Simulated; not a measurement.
# RuTl4As3, a composed functional: a self-consistent calculation at fixed positions

Program: an electronic-structure code (development build), plane waves with its own PAW datasets. The cell is a known structure type with other elements put in, then strained and with its atoms displaced. It was generated, and needn't be a real material.

## Input

Lengths are in Å, energies in eV and positions fractional. Keys for the starting density, mixing and convergence are left out.

```yaml
crystal:
  lattice:
    - [4.369017, -0.127086, 0.017011]
    - [-0.127086, 4.441197, 0.017099]
    - [0.043032, 0.043254, 11.426354]
  atoms:
    - { symbol: Ru, position: [0.000169, 0.003794, 0.517027] }
    - { symbol: Tl, position: [0.988962, 0.470965, 0.144381] }
    - { symbol: Tl, position: [0.5143, 0.015238, 0.145786] }
    - { symbol: Tl, position: [0.006631, 0.488294, 0.843734] }
    - { symbol: Tl, position: [0.480585, 0.98448, 0.873658] }
    - { symbol: As, position: [0.464536, 0.4537, 0.278321] }
    - { symbol: As, position: [0.474331, 0.483593, 0.716407] }
    - { symbol: As, position: [0.993703, 0.05406, 0.99814] }
kpoints:
  mp_grid: { grid: [4, 4, 2], shift: [0.0, 0.0, 0.5] }
magnetization:
  spin_polarized: false
scf:
  occupations: { method: cold, width: 0.0156 }
  lower_state_search: "off"
hamiltonian:
  pseudopotentials: { kind: paw }
  xc: { exchange: r2scan, correlation: pbe }
basis:
  ecutwfc: 500
```

## Result

- Free energy: -66296.8483 eV per cell, -8287.1060 eV per atom (its zero depends on the PAW datasets)
- Energy extrapolated to zero smearing: -66296.8481 eV per cell
- Valence electrons: 113
- k-points at the start of the run: 16
- Spin: not polarised

Electrons near each atom are the smooth valence density's integral over a sphere (radii in Å: Ru 1.40, Tl 1.40, As 1.40). The spheres may overlap, only waves up to 11 Å⁻¹ are summed, and the values aren't ionic charges.

| Atom | Electrons |
|---|---|
| Ru 1 | 14.46 |
| Tl 2 | 11.54 |
| Tl 3 | 11.53 |
| Tl 4 | 11.51 |
| Tl 5 | 11.49 |
| As 6 | 14.09 |
| As 7 | 14.00 |
| As 8 | 14.48 |

Long-wave Fourier components of the smooth valence density, as its integral over the cell times exp(-iG·r), in electrons:

| h k l | d, Å | Re | Im |
|---|---|---|---|
| 0 0 1 | 11.426 | 24.1 | 1.28 |
| 0 0 2 | 5.713 | -7.39 | -3.57 |
| 0 1 0 | 4.436 | 0.11 | -11.5 |
| 1 0 0 | 4.364 | 0.65 | -4.23 |
| 0 1 1 | 4.146 | 1.02 | -4.19 |
| 0 1 -1 | 4.124 | 9.27 | -3.95 |
| 1 0 1 | 4.087 | 4.82 | 3.78 |
| 1 0 -1 | 4.066 | 1.86 | -1.21 |
| 0 0 3 | 3.809 | -17.0 | 5.46 |
| 0 1 2 | 3.517 | 42.2 | 0.05 |
| 0 1 -2 | 3.490 | 45.3 | 1.56 |
| 1 0 2 | 3.481 | 41.5 | 2.19 |
| 1 0 -2 | 3.454 | 36.1 | 6.06 |
| 1 -1 0 | 3.204 | 11.4 | 5.45 |

This state isn't known to be the ground state.
